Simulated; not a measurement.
# IrNi2Si2, r2SCAN: a self-consistent calculation at fixed positions

Program: an electronic-structure code (development build), plane waves with its own PAW datasets. The cell is a known structure type with other elements put in, at an estimated volume. It was generated, and needn't be a real material.

## Input

Lengths are in Å, energies in eV and positions fractional. Keys for the starting density, mixing and convergence are left out.

```yaml
crystal:
  lattice:
    - [0.0, 3.636488, 0.0]
    - [3.636488, 0.0, 0.0]
    - [1.818244, 1.818244, -4.643366]
  atoms:
    - { symbol: Ir, position: [0.0, 0.0, 0.0] }
    - { symbol: Ni, position: [0.75, 0.25, 0.5] }
    - { symbol: Ni, position: [0.25, 0.75, 0.5] }
    - { symbol: Si, position: [0.375, 0.375, 0.25] }
    - { symbol: Si, position: [0.625, 0.625, 0.75] }
kpoints:
  mp_grid: { grid: [5, 5, 4], shift: [0.0, 0.0, 0.5] }
magnetization:
  spin_polarized: false
scf:
  occupations: { method: methfessel_paxton, width: 0.094 }
  lower_state_search: "off"
hamiltonian:
  pseudopotentials: { kind: paw }
  xc: r2scan
basis:
  ecutwfc: 500
```

## Result

- Free energy: -24917.6263 eV per cell, -4983.5253 eV per atom (its zero depends on the PAW datasets)
- Energy extrapolated to zero smearing: -24917.6255 eV per cell
- Valence electrons: 61
- k-points at the start of the run: 30
- Spin: not polarised

Electrons near each atom are the smooth valence density's integral over a sphere (radii in Å: Ir 1.40, Ni 1.38, Si 1.40). The spheres may overlap, only waves up to 11 Å⁻¹ are summed, and the values aren't ionic charges.

| Atom | Electrons |
|---|---|
| Ir 1 | 15.79 |
| Ni 2 | 18.54 |
| Ni 3 | 18.54 |
| Si 4 | 4.32 |
| Si 5 | 4.32 |

Long-wave Fourier components of the smooth valence density, as its integral over the cell times exp(-iG·r), in electrons:

| h k l | d, Å | Re | Im |
|---|---|---|---|
| 0 0 1 | 4.643 | -18.3 | 0.00 |
| 0 1 0 | 3.386 | 9.06 | 0.00 |
| 0 1 1 | 3.386 | 9.06 | 0.00 |
| 1 0 0 | 3.386 | 9.06 | 0.00 |
| 1 0 1 | 3.386 | 9.06 | 0.00 |
| 1 1 1 | 2.571 | -15.5 | 0.00 |
| 1 -1 0 | 2.571 | -15.5 | 0.00 |
| 0 1 2 | 2.357 | 8.04 | 0.00 |
| 0 1 -1 | 2.357 | 8.04 | 0.00 |
| 1 0 2 | 2.357 | 8.04 | 0.00 |
| 1 0 -1 | 2.357 | 8.04 | 0.00 |
| 0 0 2 | 2.322 | 30.3 | 0.00 |
| 1 1 0 | 2.249 | 29.9 | 0.00 |
| 1 1 2 | 2.249 | 29.9 | 0.00 |

This state isn't known to be the ground state.
